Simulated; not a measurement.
# Al8Eu4, PBE: a self-consistent calculation at fixed positions

Program: an electronic-structure code (development build), plane waves with its own PAW datasets. The cell is strained, with displaced atoms. It was generated, and needn't be a real material.

## Input

Lengths are in Å, energies in eV and positions fractional. Keys for the starting density, mixing and convergence are left out.

```yaml
crystal:
  lattice:
    - [-3.973993, 7.993745, 4.060148]
    - [4.111842, -0.015862, 4.229721]
    - [4.085477, 4.047363, 0.010503]
  atoms:
    - { symbol: Al, position: [0.328207, 0.906741, 0.636823] }
    - { symbol: Al, position: [0.794076, 0.447486, 0.611937] }
    - { symbol: Al, position: [0.062568, 0.673871, 0.640983] }
    - { symbol: Al, position: [0.558863, 0.189885, 0.637315] }
    - { symbol: Al, position: [0.332261, 0.933696, 0.140269] }
    - { symbol: Al, position: [0.820868, 0.431606, 0.123381] }
    - { symbol: Al, position: [0.300017, 0.442278, 0.647297] }
    - { symbol: Al, position: [0.812802, 0.924616, 0.644168] }
    - { symbol: Eu, position: [0.985266, 0.997794, 0.978647] }
    - { symbol: Eu, position: [0.506501, 0.535945, 0.966221] }
    - { symbol: Eu, position: [0.131513, 0.357621, 0.261239] }
    - { symbol: Eu, position: [0.613982, 0.90996, 0.235793] }
kpoints:
  mp_grid: { grid: [2, 4, 4], shift: [0.0, 0.0, 0.0] }
magnetization:
  spin_polarized: false
scf:
  occupations: { method: fermi_dirac }
  lower_state_search: "off"
hamiltonian:
  pseudopotentials: { kind: paw }
  xc: pbe
basis:
  ecutwfc: 420
```

## Result

- Free energy: -39344.5150 eV per cell, -3278.7096 eV per atom (its zero depends on the PAW datasets)
- Energy extrapolated to zero smearing: -39342.8875 eV per cell
- Valence electrons: 92
- k-points at the start of the run: 20
- Spin: not polarised

Electrons near each atom are the smooth valence density's integral over a sphere (radii in Å: Al 1.40, Eu 1.40). The spheres may overlap, only waves up to 11 Å⁻¹ are summed, and the values aren't ionic charges.

| Atom | Electrons |
|---|---|
| Al 1 | 2.05 |
| Al 2 | 2.00 |
| Al 3 | 1.99 |
| Al 4 | 2.02 |
| Al 5 | 2.03 |
| Al 6 | 1.99 |
| Al 7 | 2.02 |
| Al 8 | 2.00 |
| Eu 9 | 14.76 |
| Eu 10 | 14.80 |
| Eu 11 | 14.75 |
| Eu 12 | 14.81 |

Long-wave Fourier components of the smooth valence density, as its integral over the cell times exp(-iG·r), in electrons:

| h k l | d, Å | Re | Im |
|---|---|---|---|
| 1 0 0 | 9.281 | -1.79 | 1.03 |
| 0 1 0 | 5.064 | 2.88 | 0.44 |
| 0 1 1 | 4.946 | -1.95 | 0.00 |
| 1 0 1 | 4.904 | -2.54 | 3.04 |
| 1 -1 0 | 4.769 | 19.1 | 25.0 |
| 1 1 1 | 4.746 | 21.4 | 24.7 |
| 0 0 1 | 4.731 | 21.8 | -16.6 |
| 2 0 0 | 4.641 | 22.3 | -19.8 |
| 1 1 0 | 4.181 | -0.61 | -0.96 |
| 1 -1 -1 | 4.063 | 0.42 | -2.48 |
| 2 0 1 | 4.025 | 0.39 | 4.47 |
| 1 0 -1 | 3.753 | -0.06 | 2.80 |
| 2 1 1 | 3.749 | -0.26 | 4.28 |
| 2 -1 0 | 3.722 | 5.75 | -3.19 |

This state isn't known to be the ground state.
